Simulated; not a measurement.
# ScMn4Al8, a composed functional: a self-consistent calculation at fixed positions

Program: an electronic-structure code (development build), plane waves with its own PAW datasets. The cell is strained, with displaced atoms. It was generated, and needn't be a real material.

## Input

Lengths are in Å, energies in eV and positions fractional. Keys for the starting density, mixing and convergence are left out.

```yaml
crystal:
  lattice:
    - [0.030437, -0.113941, 4.917285]
    - [4.355236, -4.429233, 2.583738]
    - [4.388025, 4.492459, -2.530994]
  atoms:
    - { symbol: Sc, position: [0.989381, 0.982669, 0.981881] }
    - { symbol: Mn, position: [0.488829, 0.004503, 0.490324] }
    - { symbol: Mn, position: [0.48287, 0.502059, 0.002816] }
    - { symbol: Mn, position: [0.984163, 0.988177, 0.529645] }
    - { symbol: Mn, position: [0.012191, 0.477066, 0.005863] }
    - { symbol: Al, position: [0.52154, 0.778996, 0.802261] }
    - { symbol: Al, position: [0.280855, 0.220682, 0.770166] }
    - { symbol: Al, position: [0.492131, 0.207689, 0.213979] }
    - { symbol: Al, position: [0.737914, 0.782076, 0.218363] }
    - { symbol: Al, position: [0.991517, 0.328713, 0.339883] }
    - { symbol: Al, position: [0.324169, 0.668357, 0.319717] }
    - { symbol: Al, position: [0.988284, 0.652991, 0.682307] }
    - { symbol: Al, position: [0.712822, 0.313829, 0.675348] }
kpoints:
  mp_grid: { grid: [4, 3, 3], shift: [0.5, 0.0, 0.5] }
magnetization:
  spin_polarized: false
scf:
  occupations: { method: fermi_dirac }
  lower_state_search: "off"
hamiltonian:
  pseudopotentials: { kind: paw }
  xc: { exchange: { b88: 0.38, rpw86: 0.62 }, correlation: pbesol }
basis:
  ecutwfc: 420
```

## Result

- Free energy: -22216.7703 eV per cell, -1708.9823 eV per atom (its zero depends on the PAW datasets)
- Energy extrapolated to zero smearing: -22216.6232 eV per cell
- Valence electrons: 95
- k-points at the start of the run: 18
- Spin: not polarised

Electrons near each atom are the smooth valence density's integral over a sphere (radii in Å: Sc 1.40, Mn 1.40, Al 1.40). The spheres may overlap, only waves up to 11 Å⁻¹ are summed, and the values aren't ionic charges.

| Atom | Electrons |
|---|---|
| Sc 1 | 9.60 |
| Mn 2 | 14.94 |
| Mn 3 | 14.92 |
| Mn 4 | 14.99 |
| Mn 5 | 15.06 |
| Al 6 | 2.46 |
| Al 7 | 2.58 |
| Al 8 | 2.49 |
| Al 9 | 2.51 |
| Al 10 | 2.27 |
| Al 11 | 2.30 |
| Al 12 | 2.38 |
| Al 13 | 2.43 |

Long-wave Fourier components of the smooth valence density, as its integral over the cell times exp(-iG·r), in electrons:

| h k l | d, Å | Re | Im |
|---|---|---|---|
| 0 0 1 | 6.248 | 7.69 | 2.13 |
| 0 1 0 | 6.157 | 7.20 | -0.34 |
| 0 1 -1 | 4.400 | -40.2 | -3.79 |
| 1 1 -1 | 4.376 | 6.77 | -3.48 |
| 0 1 1 | 4.371 | -40.3 | 2.22 |
| 1 1 0 | 4.307 | 5.39 | 3.24 |
| 1 0 -1 | 4.260 | 6.86 | -6.14 |
| 1 0 0 | 4.209 | 6.81 | -0.96 |
| 1 1 -2 | 3.135 | 4.72 | 5.75 |
| 1 2 -1 | 3.129 | 6.60 | -2.71 |
| 0 0 2 | 3.124 | 44.6 | -2.19 |
| 1 2 0 | 3.099 | 5.27 | 5.70 |
| 1 0 -2 | 3.086 | 4.92 | 2.87 |
| 0 2 0 | 3.078 | 44.7 | 4.89 |

This state isn't known to be the ground state.
